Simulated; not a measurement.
# Co2O2, PBEsol with spin-orbit coupling: a self-consistent calculation at fixed positions

Program: an electronic-structure code (development build), plane waves with its own PAW datasets. The cell is a known structure type with other elements put in, at an estimated volume. It was generated, and needn't be a real material.

## Input

Lengths are in Å, energies in eV and positions fractional. Keys for the starting density, mixing and convergence are left out.

```yaml
crystal:
  lattice:
    - [1.508886, 2.613462, 0.0]
    - [-1.508886, 2.613462, 0.0]
    - [0.0, 0.0, 4.822558]
  atoms:
    - { symbol: Co, position: [0.3333, 0.3334, 0.0], spin: 1.91, spin_axis: [-0.07381, -0.29099, 0.95387] }
    - { symbol: Co, position: [0.6666, 0.6667, 0.5], spin: 1.91, spin_axis: [0.39719, 0.56124, 0.72612] }
    - { symbol: O, position: [0.3333, 0.3334, 0.3833] }
    - { symbol: O, position: [0.6666, 0.6667, 0.8833] }
kpoints:
  mp_grid: { grid: [7, 7, 4], shift: [0.0, 0.0, 0.0] }
magnetization:
  noncollinear: true
  spin_orbit: true
scf:
  occupations: { method: fermi_dirac, width: 0.0433 }
hamiltonian:
  pseudopotentials: { kind: paw_fr }
  xc: pbesol
basis:
  ecutwfc: 420
```

## Result

The moments were held by a constraint that the input above leaves out: spin_locking {"lock_directions": true}.

- Free energy: -11305.2355 eV per cell, -2826.3089 eV per atom (its zero depends on the PAW datasets)
- Energy extrapolated to zero smearing: -11305.2262 eV per cell
- Valence electrons: 46
- k-points at the start of the run: 196
- Spin: spinor wavefunctions
- Total spin moment of the cell: about (0.5, 0.4, 2.7) μB

Electrons near each atom are the smooth valence density's integral over a sphere (radii in Å: Co 1.39, O 0.95). The spheres may overlap, only waves up to 11 Å⁻¹ are summed, and the values aren't ionic charges. The spin moments are the program's own, under a smooth weight round each atom that overlaps its neighbours', so an atom can show some of a neighbour's spin and they needn't add up to the total.

| Atom | Electrons | Spin moment (x, y, z), μB |
|---|---|---|
| Co 1 | 17.85 | -0.10, -0.40, 1.35 |
| Co 2 | 17.85 | 0.56, 0.79, 1.03 |
| O 3 | 5.81 | 0.14, 0.18, 0.39 |
| O 4 | 5.81 | 0.02, -0.04, 0.45 |

Long-wave Fourier components of the smooth valence density, as its integral over the cell times exp(-iG·r), in electrons:

| h k l | d, Å | Re | Im |
|---|---|---|---|
| 0 1 0 | 2.614 | -15.6 | 0.00 |
| 1 0 0 | 2.614 | -15.6 | 0.00 |
| 1 1 0 | 2.614 | -15.6 | 0.00 |
| 0 0 2 | 2.411 | 22.9 | 7.37 |
| 0 1 1 | 2.298 | -4.11 | -14.0 |
| 0 1 -1 | 2.298 | 4.10 | -14.0 |
| 1 0 1 | 2.298 | -4.10 | -14.0 |
| 1 0 -1 | 2.298 | 4.11 | -14.0 |
| 1 1 1 | 2.298 | 4.11 | 14.0 |
| 1 1 -1 | 2.298 | -4.11 | 14.0 |
| 0 1 2 | 1.772 | -8.87 | -2.44 |
| 0 1 -2 | 1.772 | -8.87 | 2.45 |
| 1 0 2 | 1.772 | -8.87 | -2.45 |
| 1 0 -2 | 1.772 | -8.87 | 2.44 |
